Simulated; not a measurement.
# Cu2Ag2Se2, r2SCAN with spin-orbit coupling: a self-consistent calculation at fixed positions

Program: an electronic-structure code (development build), plane waves with its own PAW datasets. The cell is strained, with displaced atoms. It was generated, and needn't be a real material.

## Input

Lengths are in Å, energies in eV and positions fractional. Keys for the starting density, mixing and convergence are left out.

```yaml
crystal:
  lattice:
    - [4.147627, 0.004607, -0.002455]
    - [0.004568, 4.097172, -0.009197]
    - [-0.003774, -0.014259, 6.382932]
  atoms:
    - { symbol: Cu, position: [0.240647, 0.759467, 0.108916] }
    - { symbol: Cu, position: [0.760001, 0.26507, 0.902187] }
    - { symbol: Ag, position: [0.229437, 0.244201, 0.450674] }
    - { symbol: Ag, position: [0.748344, 0.759913, 0.537464] }
    - { symbol: Se, position: [0.241281, 0.239817, 0.881331] }
    - { symbol: Se, position: [0.751434, 0.738189, 0.129389] }
kpoints:
  mp_grid: { grid: [4, 5, 3], shift: [0.0, 0.5, 0.0] }
magnetization:
  noncollinear: true
  spin_orbit: true
scf:
  occupations: { method: gaussian, width: 0.0637 }
hamiltonian:
  pseudopotentials: { kind: paw_fr }
  xc: r2scan
basis:
  ecutwfc: 500
```

## Result

- Free energy: -39398.3378 eV per cell, -6566.3896 eV per atom (its zero depends on the PAW datasets)
- Energy extrapolated to zero smearing: -39398.3357 eV per cell
- Valence electrons: 108
- k-points at the start of the run: 31
- Spin: spinor wavefunctions, with every site's spin moment under 0.01 μB

Electrons near each atom are the smooth valence density's integral over a sphere (radii in Å: Cu 1.40, Ag 1.40, Se 1.40). The spheres may overlap, only waves up to 11 Å⁻¹ are summed, and the values aren't ionic charges.

| Atom | Electrons |
|---|---|
| Cu 1 | 19.34 |
| Cu 2 | 19.34 |
| Ag 3 | 17.92 |
| Ag 4 | 17.97 |
| Se 5 | 15.69 |
| Se 6 | 15.70 |

Long-wave Fourier components of the smooth valence density, as the integral over the cell of the density times exp(-iG·r), in electrons:

| h k l | d, Å | Re | Im |
|---|---|---|---|
| 0 0 1 | 6.383 | 15.8 | -2.91 |
| 1 0 0 | 4.148 | 4.61 | 0.12 |
| 0 1 0 | 4.097 | 0.79 | 0.00 |
| 1 0 -1 | 3.480 | 9.83 | -0.07 |
| 1 0 1 | 3.476 | -8.84 | -0.51 |
| 0 1 -1 | 3.455 | -29.6 | -1.22 |
| 0 1 1 | 3.441 | 25.9 | -1.66 |
| 0 0 2 | 3.191 | 30.7 | 1.12 |
| 1 1 0 | 2.918 | -17.2 | -5.66 |
| 1 -1 0 | 2.912 | 17.3 | -1.12 |
| 1 1 -1 | 2.658 | 28.6 | -2.32 |
| 1 -1 1 | 2.651 | -30.8 | -4.65 |
| 1 1 1 | 2.650 | 30.3 | -1.44 |
| 1 -1 -1 | 2.647 | -28.3 | -3.49 |

This state isn't known to be the ground state.
